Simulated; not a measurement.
# Sr4Cd4V6, a composed functional: a self-consistent calculation at fixed positions

Program: an electronic-structure code (development build), plane waves with its own PAW datasets. The cell is a known structure type with other elements put in, at an estimated volume. It was generated, and needn't be a real material.

## Input

Lengths are in Å, energies in eV and positions fractional. Keys for the starting density, mixing and convergence are left out.

```yaml
crystal:
  lattice:
    - [0.0, 4.280932, 0.0]
    - [8.090624, -2.140466, 0.0]
    - [-0.941217, 2.140466, -9.613013]
  atoms:
    - { symbol: Sr, position: [0.26893, 0.86953, 0.33167] }
    - { symbol: Sr, position: [0.73107, 0.13047, 0.66833] }
    - { symbol: Sr, position: [0.39225, 0.73694, 0.95244] }
    - { symbol: Sr, position: [0.60775, 0.26306, 0.04756] }
    - { symbol: Cd, position: [0.04089, 0.76657, 0.68479] }
    - { symbol: Cd, position: [0.95911, 0.23343, 0.31521] }
    - { symbol: Cd, position: [0.41066, 0.47289, 0.65157] }
    - { symbol: Cd, position: [0.58934, 0.52711, 0.34843] }
    - { symbol: V, position: [0.0722, 0.02698, 0.88258] }
    - { symbol: V, position: [0.9278, 0.97302, 0.11742] }
    - { symbol: V, position: [0.15243, 0.50454, 0.19968] }
    - { symbol: V, position: [0.84757, 0.49546, 0.80032] }
    - { symbol: V, position: [0.38406, 0.22939, 0.46127] }
    - { symbol: V, position: [0.61594, 0.77061, 0.53873] }
kpoints:
  mp_grid: { grid: [5, 3, 2], shift: [0.5, 0.5, 0.0] }
magnetization:
  spin_polarized: false
scf:
  occupations: { method: fermi_dirac, width: 0.0326 }
  lower_state_search: "off"
hamiltonian:
  pseudopotentials: { kind: paw }
  xc: { exchange: { slater: 0.54, rpw86: 0.46 }, correlation: lyp }
basis:
  ecutwfc: 420
```

## Result

- Free energy: -63887.9095 eV per cell, -4563.4221 eV per atom (its zero depends on the PAW datasets)
- Energy extrapolated to zero smearing: -63887.8505 eV per cell
- Valence electrons: 198
- k-points at the start of the run: 16
- Spin: not polarised

Electrons near each atom are the smooth valence density's integral over a sphere (radii in Å: Sr 1.40, Cd 1.40, V 1.40). The spheres may overlap, only waves up to 11 Å⁻¹ are summed, and the values aren't ionic charges.

| Atom | Electrons |
|---|---|
| Sr 1 | 8.20 |
| Sr 2 | 8.20 |
| Sr 3 | 8.17 |
| Sr 4 | 8.17 |
| Cd 5 | 19.10 |
| Cd 6 | 19.10 |
| Cd 7 | 19.07 |
| Cd 8 | 19.07 |
| V 9 | 12.07 |
| V 10 | 12.07 |
| V 11 | 12.03 |
| V 12 | 12.03 |
| V 13 | 12.09 |
| V 14 | 12.09 |

Long-wave Fourier components of the smooth valence density, as its integral over the cell times exp(-iG·r), in electrons:

| h k l | d, Å | Re | Im |
|---|---|---|---|
| 0 0 1 | 9.613 | -26.9 | 0.00 |
| 0 1 0 | 8.052 | -19.8 | 0.00 |
| 0 1 -1 | 6.492 | 44.3 | 0.00 |
| 0 1 1 | 5.896 | -5.27 | 0.00 |
| 0 0 2 | 4.806 | -25.9 | 0.00 |
| 0 1 -2 | 4.316 | 7.48 | 0.00 |
| 1 0 0 | 4.066 | 7.22 | 0.00 |
| 1 -1 1 | 4.066 | 7.22 | 0.00 |
| 0 2 0 | 4.026 | 5.21 | 0.00 |
| 1 0 1 | 4.024 | 25.9 | 0.00 |
| 1 -1 0 | 4.024 | 25.9 | 0.00 |
| 0 1 2 | 3.961 | 38.9 | 0.00 |
| 0 2 -1 | 3.850 | 23.6 | 0.00 |
| 0 2 1 | 3.591 | 19.8 | 0.00 |

This state isn't known to be the ground state.
